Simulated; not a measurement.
# K4Zn4As4, LDA: a self-consistent calculation at fixed positions

Program: an electronic-structure code (development build), plane waves with its own PAW datasets. The cell is a slab in vacuum. It was generated, and needn't be a real material.

## Input

Lengths are in Å, energies in eV and positions fractional. Keys for the starting density, mixing and convergence are left out.

```yaml
crystal:
  lattice:
    - [4.169472, 0.0, 0.0]
    - [-2.137557, 3.56775, 0.0]
    - [0.0, 0.0, 35.07713012]
  atoms:
    - { symbol: K, position: [0.979322, 0.965014, 0.3967105] }
    - { symbol: K, position: [0.005581, 0.98667, 0.67849469] }
    - { symbol: K, position: [0.019744, 0.999408, 0.24868854] }
    - { symbol: K, position: [0.046573, 0.011088, 0.53426268] }
    - { symbol: Zn, position: [0.348861, 0.633115, 0.32404883] }
    - { symbol: Zn, position: [0.323142, 0.643058, 0.60543441] }
    - { symbol: Zn, position: [0.640275, 0.285539, 0.46661007] }
    - { symbol: Zn, position: [0.69896, 0.335505, 0.75131146] }
    - { symbol: As, position: [0.38553, 0.661011, 0.46095086] }
    - { symbol: As, position: [0.344618, 0.653717, 0.74984] }
    - { symbol: As, position: [0.658452, 0.380823, 0.32326528] }
    - { symbol: As, position: [0.720699, 0.407634, 0.60726027] }
kpoints:
  mp_grid: { grid: [5, 5, 1], shift: [0.0, 0.5, 0.0] }
magnetization:
  spin_polarized: false
scf:
  occupations: { method: fermi_dirac }
hamiltonian:
  pseudopotentials: { kind: paw }
  xc: lda
basis:
  ecutwfc: 420
```

## Result

- Free energy: -38067.3668 eV per cell, -3172.2806 eV per atom (its zero depends on the PAW datasets)
- Energy extrapolated to zero smearing: -38067.3187 eV per cell
- Valence electrons: 144
- k-points at the start of the run: 13
- Spin: not polarised

Electrons near each atom are the smooth valence density's integral over a sphere (radii in Å: K 1.40, Zn 1.40, As 1.40). The spheres may overlap, only waves up to 11 Å⁻¹ are summed, and the values aren't ionic charges.

| Atom | Electrons |
|---|---|
| K 1 | 7.87 |
| K 2 | 7.84 |
| K 3 | 7.82 |
| K 4 | 7.85 |
| Zn 5 | 11.64 |
| Zn 6 | 11.54 |
| Zn 7 | 11.50 |
| Zn 8 | 11.39 |
| As 9 | 14.27 |
| As 10 | 14.11 |
| As 11 | 14.37 |
| As 12 | 14.29 |

Long-wave Fourier components of the smooth valence density, as its integral over the cell times exp(-iG·r), in electrons:

| h k l | d, Å | Re | Im |
|---|---|---|---|
| 0 0 1 | 35.077 | -78.9 | 9.05 |
| 0 0 2 | 17.539 | -16.6 | 5.17 |
| 0 0 3 | 11.692 | 20.9 | -10.5 |
| 0 0 4 | 8.769 | 15.8 | -10.0 |
| 0 0 5 | 7.015 | -5.57 | 9.10 |
| 0 0 6 | 5.846 | -16.5 | 35.5 |
| 0 0 7 | 5.011 | -0.67 | -64.8 |
| 0 0 8 | 4.385 | 13.4 | 35.7 |
| 0 0 9 | 3.897 | 9.90 | 6.61 |
| 1 -1 0 | 3.623 | -6.63 | -0.10 |
| 1 -1 1 | 3.604 | -0.32 | -12.3 |
| 1 -1 -1 | 3.604 | 5.90 | 13.7 |
| 1 0 0 | 3.577 | -18.2 | 2.07 |
| 0 1 0 | 3.568 | -25.5 | 3.51 |

This state isn't known to be the ground state.
